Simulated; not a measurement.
# Sn2Au2Mg2, PBE: a self-consistent calculation at fixed positions

Program: an electronic-structure code (development build), plane waves with its own PAW datasets. The cell is disordered. It was generated, and needn't be a real material.

## Input

Lengths are in Å, energies in eV and positions fractional. Keys for the starting density, mixing and convergence are left out.

```yaml
crystal:
  lattice:
    - [4.627464, -1.686573, 0.234932]
    - [-0.557135, 5.551879, -0.240433]
    - [-0.125164, 0.671736, 5.954427]
  atoms:
    - { symbol: Sn, position: [0.465647, 0.131712, 0.502083] }
    - { symbol: Sn, position: [0.048825, 0.525905, 0.658101] }
    - { symbol: Au, position: [0.369864, 0.053671, 0.988785] }
    - { symbol: Au, position: [0.562142, 0.629856, 0.951082] }
    - { symbol: Mg, position: [0.83118, 0.859471, 0.37074] }
    - { symbol: Mg, position: [0.958793, 0.413308, 0.165575] }
kpoints:
  mp_grid: { grid: [4, 4, 3], shift: [0.5, 0.0, 0.5] }
magnetization:
  spin_polarized: false
scf:
  occupations: { method: fermi_dirac, width: 0.1215 }
  lower_state_search: "off"
hamiltonian:
  pseudopotentials: { kind: paw }
  xc: pbe
basis:
  ecutwfc: 420
```

## Result

- Free energy: -42194.9547 eV per cell, -7032.4925 eV per atom (its zero depends on the PAW datasets)
- Energy extrapolated to zero smearing: -42194.8941 eV per cell
- Valence electrons: 86
- k-points at the start of the run: 24
- Spin: not polarised

Electrons near each atom are the smooth valence density's integral over a sphere (radii in Å: Sn 1.40, Au 1.40, Mg 1.40). The spheres may overlap, only waves up to 11 Å⁻¹ are summed, and the values aren't ionic charges.

| Atom | Electrons |
|---|---|
| Sn 1 | 12.21 |
| Sn 2 | 12.17 |
| Au 3 | 17.71 |
| Au 4 | 17.74 |
| Mg 5 | 8.85 |
| Mg 6 | 8.85 |

Long-wave Fourier components of the smooth valence density, as its integral over the cell times exp(-iG·r), in electrons:

| h k l | d, Å | Re | Im |
|---|---|---|---|
| 0 0 1 | 5.977 | 12.6 | 2.27 |
| 0 1 0 | 5.013 | -1.21 | 2.03 |
| 1 0 0 | 4.437 | -12.6 | -1.45 |
| 1 -1 0 | 4.412 | -7.90 | -11.4 |
| 0 1 1 | 3.988 | -7.26 | -2.56 |
| 0 1 -1 | 3.709 | -1.04 | 12.7 |
| 1 -1 -1 | 3.623 | 6.33 | 4.16 |
| 1 0 1 | 3.602 | -7.63 | -11.0 |
| 1 0 -1 | 3.525 | -23.4 | 1.13 |
| 1 -1 1 | 3.480 | 7.93 | -2.98 |
| 0 0 2 | 2.989 | 22.2 | 1.67 |
| 1 1 0 | 2.776 | -25.9 | -5.92 |
| 1 -2 0 | 2.757 | 15.1 | -37.4 |
| 0 1 2 | 2.654 | 3.17 | 11.3 |

This state isn't known to be the ground state.
